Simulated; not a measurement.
# Rb2I6V2, PBE: a self-consistent calculation at fixed positions

Program: an electronic-structure code (development build), plane waves with its own PAW datasets. The cell is a known structure type with other elements put in, then strained and with its atoms displaced. It was generated, and needn't be a real material.

## Input

Lengths are in Å, energies in eV and positions fractional. Keys for the starting density, mixing and convergence are left out.

```yaml
crystal:
  lattice:
    - [3.98729, 6.990479, -0.063887]
    - [-4.282192, 7.16074, 0.025392]
    - [-0.074443, -0.018532, 6.749649]
  atoms:
    - { symbol: Rb, position: [0.321601, 0.371371, 0.250235] }
    - { symbol: Rb, position: [0.671007, 0.660185, 0.766611] }
    - { symbol: I, position: [0.157697, 0.642495, 0.767033] }
    - { symbol: I, position: [0.330698, 0.891509, 0.211329] }
    - { symbol: I, position: [0.19283, 0.214582, 0.827041] }
    - { symbol: I, position: [0.839862, 0.361433, 0.254156] }
    - { symbol: I, position: [0.687271, 0.115448, 0.713794] }
    - { symbol: I, position: [0.829143, 0.85757, 0.275996] }
    - { symbol: V, position: [0.990549, 0.98587, 0.001994] }
    - { symbol: V, position: [0.989505, 0.992414, 0.507488] }
kpoints:
  mp_grid: { grid: [3, 3, 3], shift: [0.5, 0.5, 0.5] }
magnetization:
  spin_polarized: false
scf:
  occupations: { method: fermi_dirac }
  lower_state_search: "off"
hamiltonian:
  pseudopotentials: { kind: paw }
  xc: pbe
basis:
  ecutwfc: 420
```

## Result

- Free energy: -57441.4963 eV per cell, -5744.1496 eV per atom (its zero depends on the PAW datasets)
- Energy extrapolated to zero smearing: -57441.2171 eV per cell
- Valence electrons: 146
- k-points at the start of the run: 14
- Spin: not polarised

Electrons near each atom are the smooth valence density's integral over a sphere (radii in Å: Rb 1.40, I 1.40, V 1.40). The spheres may overlap, only waves up to 11 Å⁻¹ are summed, and the values aren't ionic charges.

| Atom | Electrons |
|---|---|
| Rb 1 | 7.44 |
| Rb 2 | 7.43 |
| I 3 | 15.09 |
| I 4 | 15.11 |
| I 5 | 15.10 |
| I 6 | 15.07 |
| I 7 | 15.16 |
| I 8 | 15.16 |
| V 9 | 11.72 |
| V 10 | 11.83 |

Long-wave Fourier components of the smooth valence density, as its integral over the cell times exp(-iG·r), in electrons:

| h k l | d, Å | Re | Im |
|---|---|---|---|
| 0 1 0 | 7.267 | 31.2 | -0.84 |
| 1 1 0 | 7.071 | 15.3 | 8.48 |
| 1 0 0 | 7.009 | 32.6 | 1.20 |
| 0 0 1 | 6.748 | 6.85 | -1.21 |
| 0 1 1 | 4.985 | 7.84 | -5.84 |
| 1 0 -1 | 4.915 | -9.93 | -14.2 |
| 0 1 -1 | 4.905 | -9.36 | 2.96 |
| 1 1 -1 | 4.897 | 16.3 | -6.87 |
| 1 1 1 | 4.867 | -26.1 | -13.6 |
| 1 0 1 | 4.809 | 12.0 | -15.1 |
| 1 2 0 | 4.170 | 6.05 | 12.9 |
| 1 -1 0 | 4.131 | 7.62 | 5.52 |
| 2 1 0 | 4.023 | 7.62 | 15.4 |
| 0 2 0 | 3.633 | 2.24 | 9.45 |

This state isn't known to be the ground state.
